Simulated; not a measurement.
# O8S2Li2K2, a composed functional: a self-consistent calculation at fixed positions

Program: an electronic-structure code (development build), plane waves with its own PAW datasets. The cell is disordered. It was generated, and needn't be a real material.

## Input

Lengths are in Å, energies in eV and positions fractional. Keys for the starting density, mixing and convergence are left out.

```yaml
crystal:
  lattice:
    - [7.412402, 0.339013, -1.289993]
    - [-0.646979, 5.143036, -0.262812]
    - [-0.428229, 0.553775, 5.474963]
  atoms:
    - { symbol: O, position: [0.493384, 0.867424, 0.091362] }
    - { symbol: O, position: [0.72651, 0.837183, 0.326797] }
    - { symbol: O, position: [0.878048, 0.892354, 0.644119] }
    - { symbol: O, position: [0.073512, 0.679163, 0.717809] }
    - { symbol: O, position: [0.850622, 0.209919, 0.473889] }
    - { symbol: O, position: [0.310109, 0.641429, 0.920584] }
    - { symbol: S, position: [0.310294, 0.315077, 0.187576] }
    - { symbol: S, position: [0.401443, 0.886439, 0.648392] }
    - { symbol: Li, position: [0.276424, 0.353776, 0.617442] }
    - { symbol: Li, position: [0.017569, 0.270378, 0.862248] }
    - { symbol: K, position: [0.079633, 0.764774, 0.212075] }
    - { symbol: K, position: [0.653918, 0.364158, 0.008779] }
    - { symbol: O, position: [0.282678, 0.034933, 0.916812] }
    - { symbol: O, position: [0.031328, 0.253847, 0.301905] }
kpoints:
  mp_grid: { grid: [3, 4, 4], shift: [0.5, 0.5, 0.0] }
magnetization:
  spin_polarized: false
scf:
  occupations: { method: fermi_dirac }
  lower_state_search: "off"
hamiltonian:
  pseudopotentials: { kind: paw }
  xc: { exchange: { b88: 0.63, pbe: 0.37 }, correlation: pbe }
basis:
  ecutwfc: 420
```

## Result

- Free energy: -9821.7812 eV per cell, -701.5558 eV per atom (its zero depends on the PAW datasets)
- Energy extrapolated to zero smearing: -9821.6001 eV per cell
- Valence electrons: 84
- k-points at the start of the run: 24
- Spin: not polarised

Electrons near each atom are the smooth valence density's integral over a sphere (radii in Å: O 0.95, S 1.32, Li 1.40, K 1.40). The spheres may overlap, only waves up to 11 Å⁻¹ are summed, and the values aren't ionic charges.

| Atom | Electrons |
|---|---|
| O 1 | 5.28 |
| O 2 | 5.24 |
| O 3 | 5.24 |
| O 4 | 5.34 |
| O 5 | 5.28 |
| O 6 | 5.38 |
| S 7 | 5.10 |
| S 8 | 5.03 |
| Li 9 | 2.75 |
| Li 10 | 2.69 |
| K 11 | 7.92 |
| K 12 | 7.84 |
| O 13 | 5.42 |
| O 14 | 5.37 |

Long-wave Fourier components of the smooth valence density, as the integral over the cell of the density times exp(-iG·r), in electrons:

| h k l | d, Å | Re | Im |
|---|---|---|---|
| 1 0 0 | 7.296 | 6.96 | -8.57 |
| 0 0 1 | 5.351 | 7.43 | -3.67 |
| 0 1 0 | 5.173 | 7.33 | 5.63 |
| 1 0 -1 | 4.910 | -19.9 | -9.55 |
| 1 -1 0 | 4.338 | -5.74 | 4.01 |
| 1 1 0 | 4.111 | 3.27 | 1.31 |
| 1 0 1 | 3.894 | -7.53 | -11.1 |
| 0 1 1 | 3.803 | -9.56 | 0.90 |
| 1 -1 -1 | 3.709 | -10.8 | -5.33 |
| 2 0 0 | 3.648 | -1.65 | 2.65 |
| 0 1 -1 | 3.641 | -0.75 | 1.54 |
| 1 1 -1 | 3.430 | 6.37 | -10.0 |
| 2 0 -1 | 3.418 | 8.22 | -5.52 |
| 1 1 1 | 3.113 | 1.09 | -2.02 |

This state isn't known to be the ground state.
